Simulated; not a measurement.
# Y2Ru2O6, a composed functional: a self-consistent calculation at fixed positions

Program: an electronic-structure code (development build), plane waves with its own PAW datasets. The cell is a known structure type with other elements put in, then strained and with its atoms displaced. It was generated, and needn't be a real material.

## Input

Lengths are in Å, energies in eV and positions fractional. Keys for the starting density, mixing and convergence are left out.

```yaml
crystal:
  lattice:
    - [1.801059, 3.172884, -0.012015]
    - [-3.641004, 0.022445, -0.056124]
    - [0.175533, -0.144734, 11.098184]
  atoms:
    - { symbol: "Y", position: [0.022067, 0.993966, 0.99983] }
    - { symbol: "Y", position: [0.998326, 0.00214, 0.506314] }
    - { symbol: Ru, position: [0.668778, 0.349192, 0.25654] }
    - { symbol: Ru, position: [0.311372, 0.641798, 0.743387] }
    - { symbol: O, position: [0.002327, 0.009978, 0.250229] }
    - { symbol: O, position: [0.00925, 0.014148, 0.741731] }
    - { symbol: O, position: [0.679671, 0.35947, 0.089598] }
    - { symbol: O, position: [0.32007, 0.665313, 0.581433] }
    - { symbol: O, position: [0.652479, 0.319946, 0.414161] }
    - { symbol: O, position: [0.325382, 0.668976, 0.914094] }
kpoints:
  mp_grid: { grid: [6, 6, 2], shift: [0.5, 0.5, 0.5] }
magnetization:
  spin_polarized: false
scf:
  occupations: { method: fermi_dirac, width: 0.0175 }
  lower_state_search: "off"
hamiltonian:
  pseudopotentials: { kind: paw }
  xc: { exchange: { rpw86: 0.85, slater: 0.15 }, correlation: lyp }
basis:
  ecutwfc: 420
```

## Result

- Free energy: -22914.8374 eV per cell, -2291.4837 eV per atom (its zero depends on the PAW datasets)
- Energy extrapolated to zero smearing: -22914.8285 eV per cell
- Valence electrons: 90
- k-points at the start of the run: 36
- Spin: not polarised

Electrons near each atom are the smooth valence density's integral over a sphere (radii in Å: Y 1.40, Ru 1.40, O 0.95). The spheres may overlap, only waves up to 11 Å⁻¹ are summed, and the values aren't ionic charges.

| Atom | Electrons |
|---|---|
| Y 1 | 8.96 |
| Y 2 | 9.01 |
| Ru 3 | 15.90 |
| Ru 4 | 15.78 |
| O 5 | 5.63 |
| O 6 | 5.65 |
| O 7 | 5.83 |
| O 8 | 5.91 |
| O 9 | 5.90 |
| O 10 | 5.82 |

Long-wave Fourier components of the smooth valence density, as its integral over the cell times exp(-iG·r), in electrons:

| h k l | d, Å | Re | Im |
|---|---|---|---|
| 0 0 1 | 11.091 | -1.70 | 0.15 |
| 0 0 2 | 5.546 | -10.5 | -1.20 |
| 0 0 3 | 3.697 | 2.81 | 0.88 |
| 1 0 0 | 3.183 | 2.88 | -1.95 |
| 0 1 0 | 3.176 | -1.48 | -0.57 |
| 1 -1 0 | 3.144 | 1.60 | -1.28 |
| 0 1 -1 | 3.086 | 23.1 | 0.88 |
| 1 0 -1 | 3.080 | -25.6 | -2.04 |
| 1 0 1 | 3.039 | 26.4 | 1.34 |
| 1 -1 1 | 3.036 | -24.8 | -1.94 |
| 0 1 1 | 3.021 | -23.6 | 0.83 |
| 1 -1 -1 | 3.013 | 25.4 | -0.44 |
| 0 1 -2 | 2.804 | 6.49 | 1.38 |
| 1 0 -2 | 2.791 | 5.84 | 1.23 |

This state isn't known to be the ground state.
